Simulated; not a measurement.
# S4Cu2Sc2, r2SCAN: a self-consistent calculation at fixed positions

Program: an electronic-structure code (development build), plane waves with its own PAW datasets. The cell is strained, with displaced atoms. It was generated, and needn't be a real material.

## Input

Lengths are in Å, energies in eV and positions fractional. Keys for the starting density, mixing and convergence are left out.

```yaml
crystal:
  lattice:
    - [5.734271, 3.314964, 0.005408]
    - [-1.792735, 3.10939, 0.008932]
    - [-0.002878, 0.015185, 6.307301]
  atoms:
    - { symbol: S, position: [0.175568, 0.518163, 0.778718] }
    - { symbol: S, position: [0.659109, 0.956077, 0.810219] }
    - { symbol: S, position: [0.332701, 0.064874, 0.252289] }
    - { symbol: S, position: [0.816297, 0.489426, 0.233972] }
    - { symbol: Cu, position: [0.180054, 0.49082, 0.398408] }
    - { symbol: Cu, position: [0.671642, 0.003675, 0.405982] }
    - { symbol: Sc, position: [0.01108, 0.989127, 0.9848] }
    - { symbol: Sc, position: [0.507887, 0.419465, 0.002105] }
kpoints:
  mp_grid: { grid: [3, 5, 3], shift: [0.0, 0.5, 0.0] }
magnetization:
  spin_polarized: true
scf:
  occupations: { method: fermi_dirac }
hamiltonian:
  pseudopotentials: { kind: paw }
  xc: r2scan
basis:
  ecutwfc: 500
```

## Result

- Free energy: -21177.5483 eV per cell, -2647.1935 eV per atom (its zero depends on the PAW datasets)
- Energy extrapolated to zero smearing: -21177.5481 eV per cell
- Valence electrons: 84
- k-points at the start of the run: 23
- Spin: collinear, with every site's spin moment under 0.01 μB

Electrons near each atom are the smooth valence density's integral over a sphere (radii in Å: S 1.32, Cu 1.40, Sc 1.40). The spheres may overlap, only waves up to 11 Å⁻¹ are summed, and the values aren't ionic charges.

| Atom | Electrons |
|---|---|
| S 1 | 5.49 |
| S 2 | 5.54 |
| S 3 | 5.73 |
| S 4 | 5.55 |
| Cu 5 | 18.71 |
| Cu 6 | 18.52 |
| Sc 7 | 9.54 |
| Sc 8 | 9.87 |

Long-wave Fourier components of the smooth valence density, as the integral over the cell of the density times exp(-iG·r), in electrons:

| h k l | d, Å | Re | Im |
|---|---|---|---|
| 1 0 0 | 6.623 | -1.83 | -0.62 |
| 0 0 1 | 6.307 | -7.10 | -20.0 |
| 1 0 1 | 4.571 | 0.30 | 2.07 |
| 1 0 -1 | 4.564 | 0.60 | -0.36 |
| 0 1 0 | 3.589 | 0.49 | -4.62 |
| 2 0 0 | 3.312 | -11.5 | -26.3 |
| 1 1 0 | 3.157 | -7.99 | 29.4 |
| 1 -1 0 | 3.154 | -4.98 | 22.1 |
| 0 0 2 | 3.154 | 12.4 | 31.7 |
| 0 1 1 | 3.126 | -2.71 | -0.17 |
| 0 1 -1 | 3.113 | 3.68 | -2.62 |
| 2 0 1 | 2.934 | 20.4 | 27.3 |
| 2 0 -1 | 2.930 | 30.3 | 5.25 |
| 1 0 2 | 2.849 | -0.11 | 1.56 |

This state isn't known to be the ground state.
